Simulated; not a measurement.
# Sr9Au6, r2SCAN: a self-consistent calculation at fixed positions

Program: an electronic-structure code (development build), plane waves with its own PAW datasets. The cell is a slab in vacuum. It was generated, and needn't be a real material.

## Input

Lengths are in Å, energies in eV and positions fractional. Keys for the starting density, mixing and convergence are left out.

```yaml
crystal:
  lattice:
    - [8.266936, 0.0, 0.0]
    - [2.712788, 7.841275, 0.0]
    - [0.0, 0.0, 15.760198]
  atoms:
    - { symbol: Sr, position: [0.397921, 0.386365, 0.25125] }
    - { symbol: Sr, position: [0.934043, 0.864187, 0.432664] }
    - { symbol: Au, position: [0.224615, 0.811716, 0.329162] }
    - { symbol: Au, position: [0.657459, 0.293666, 0.398102] }
    - { symbol: Au, position: [0.72122, 0.546991, 0.142622] }
    - { symbol: Au, position: [0.093835, 0.565529, 0.373018] }
    - { symbol: Au, position: [0.72048, 0.004844, 0.299152] }
    - { symbol: Au, position: [0.392346, 0.624117, 0.042598] }
    - { symbol: Sr, position: [0.654906, 0.633979, 0.35256] }
    - { symbol: Sr, position: [0.097082, 0.358276, 0.024299] }
    - { symbol: Sr, position: [0.930436, 0.280833, 0.259557] }
    - { symbol: Sr, position: [0.451429, 0.908609, 0.17025] }
    - { symbol: Sr, position: [0.956525, 0.750018, 0.180923] }
    - { symbol: Sr, position: [0.360524, 0.079021, 0.43609] }
    - { symbol: Sr, position: [0.712457, 0.214338, 0.080021] }
kpoints:
  mp_grid: { grid: [3, 3, 1], shift: [0.0, 0.0, 0.0] }
magnetization:
  spin_polarized: false
scf:
  occupations: { method: gaussian, width: 0.1462 }
  lower_state_search: "off"
hamiltonian:
  pseudopotentials: { kind: paw }
  xc: r2scan
basis:
  ecutwfc: 500
```

## Result

- Free energy: -110979.2785 eV per cell, -7398.6186 eV per atom (its zero depends on the PAW datasets)
- Energy extrapolated to zero smearing: -110979.2280 eV per cell
- Valence electrons: 204
- k-points at the start of the run: 5
- Spin: not polarised

Electrons near each atom are the smooth valence density's integral over a sphere (radii in Å: Sr 1.40, Au 1.40). The spheres may overlap, only waves up to 11 Å⁻¹ are summed, and the values aren't ionic charges.

| Atom | Electrons |
|---|---|
| Sr 1 | 8.01 |
| Sr 2 | 8.23 |
| Au 3 | 17.89 |
| Au 4 | 17.88 |
| Au 5 | 17.90 |
| Au 6 | 17.93 |
| Au 7 | 17.93 |
| Au 8 | 17.73 |
| Sr 9 | 8.05 |
| Sr 10 | 7.91 |
| Sr 11 | 8.05 |
| Sr 12 | 7.99 |
| Sr 13 | 8.02 |
| Sr 14 | 7.93 |
| Sr 15 | 8.00 |

Long-wave Fourier components of the smooth valence density, as the integral over the cell of the density times exp(-iG·r), in electrons:

| h k l | d, Å | Re | Im |
|---|---|---|---|
| 0 0 1 | 15.760 | -10.4 | -136 |
| 0 0 2 | 7.880 | -13.6 | 31.8 |
| 0 1 0 | 7.841 | -23.3 | 16.7 |
| 1 0 0 | 7.813 | -9.04 | 17.0 |
| 0 1 1 | 7.020 | -9.31 | 12.3 |
| 0 1 -1 | 7.020 | -38.7 | -5.91 |
| 1 0 1 | 7.000 | 6.33 | 2.14 |
| 1 0 -1 | 7.000 | -32.3 | -4.42 |
| 1 1 0 | 6.746 | 25.4 | 13.6 |
| 1 1 1 | 6.202 | 13.4 | -41.6 |
| 1 1 -1 | 6.202 | -8.63 | -13.6 |
| 0 1 2 | 5.558 | -13.8 | 7.01 |
| 0 1 -2 | 5.558 | -16.7 | -23.1 |
| 1 0 2 | 5.548 | 4.25 | -1.95 |

This state isn't known to be the ground state.
